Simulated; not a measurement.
# Pd2I4O2NaCrSe2, a composed functional: a self-consistent calculation at fixed positions

Program: an electronic-structure code (development build), plane waves with its own PAW datasets. The cell is a stack of two films. It was generated, and needn't be a real material.

## Input

Lengths are in Å, energies in eV and positions fractional. Keys for the starting density, mixing and convergence are left out.

```yaml
crystal:
  lattice:
    - [3.771991, -0.000876, 0.005394]
    - [0.001782, -7.756636, 0.024552]
    - [0.014919, -0.033331, 10.473538]
  atoms:
    - { symbol: Pd, position: [0.68223, 0.643694, 0.336764] }
    - { symbol: Pd, position: [0.682152, 0.219327, 0.334955] }
    - { symbol: I, position: [0.677248, 0.937542, 0.522626] }
    - { symbol: I, position: [0.677618, 0.931879, 0.165563] }
    - { symbol: I, position: [0.687578, 0.440092, 0.545751] }
    - { symbol: I, position: [0.664794, 0.439141, 0.131261] }
    - { symbol: O, position: [0.18356, 0.642952, 0.329276] }
    - { symbol: O, position: [0.185052, 0.219084, 0.345698] }
    - { symbol: Na, position: [0.246454, 0.830339, 0.86669] }
    - { symbol: Cr, position: [0.275929, 0.334408, 0.866536] }
    - { symbol: Se, position: [0.753036, 0.539725, 0.888958] }
    - { symbol: Se, position: [0.754505, 0.114785, 0.84354] }
kpoints:
  mp_grid: { grid: [5, 3, 2], shift: [0.5, 0.5, 0.5] }
magnetization:
  spin_polarized: false
scf:
  occupations: { method: cold, width: 0.1904 }
  lower_state_search: "off"
hamiltonian:
  pseudopotentials: { kind: paw }
  xc: { exchange: b88, correlation: pbe }
basis:
  ecutwfc: 420
```

## Result

- Free energy: -61084.8022 eV per cell, -5090.4002 eV per atom (its zero depends on the PAW datasets)
- Energy extrapolated to zero smearing: -61084.8010 eV per cell
- Valence electrons: 171
- k-points at the start of the run: 15
- Spin: not polarised

Electrons near each atom are the smooth valence density's integral over a sphere (radii in Å: Pd 1.40, I 1.40, O 0.95, Na 1.40, Cr 1.40, Se 1.40). The spheres may overlap, only waves up to 11 Å⁻¹ are summed, and the values aren't ionic charges.

| Atom | Electrons |
|---|---|
| Pd 1 | 17.65 |
| Pd 2 | 17.61 |
| I 3 | 15.01 |
| I 4 | 15.06 |
| I 5 | 15.04 |
| I 6 | 15.09 |
| O 7 | 5.64 |
| O 8 | 5.63 |
| Na 9 | 8.20 |
| Cr 10 | 13.09 |
| Se 11 | 15.10 |
| Se 12 | 14.95 |

Long-wave Fourier components of the smooth valence density, as its integral over the cell times exp(-iG·r), in electrons:

| h k l | d, Å | Re | Im |
|---|---|---|---|
| 0 0 1 | 10.473 | -1.19 | -19.5 |
| 0 1 0 | 7.756 | -15.6 | -13.6 |
| 0 1 1 | 6.252 | 2.53 | -0.83 |
| 0 1 -1 | 6.214 | -11.4 | -6.30 |
| 0 0 2 | 5.237 | -7.05 | 45.0 |
| 0 1 2 | 4.353 | 5.37 | -3.94 |
| 0 1 -2 | 4.327 | -15.3 | 11.9 |
| 0 2 0 | 3.878 | 16.3 | 6.54 |
| 1 0 0 | 3.772 | -29.1 | 64.8 |
| 0 2 1 | 3.644 | -0.96 | 15.6 |
| 0 2 -1 | 3.629 | 15.3 | -4.66 |
| 1 0 1 | 3.552 | 24.7 | 0.28 |
| 1 0 -1 | 3.546 | -13.8 | -23.2 |
| 0 0 3 | 3.491 | -34.7 | 26.9 |

This state isn't known to be the ground state.
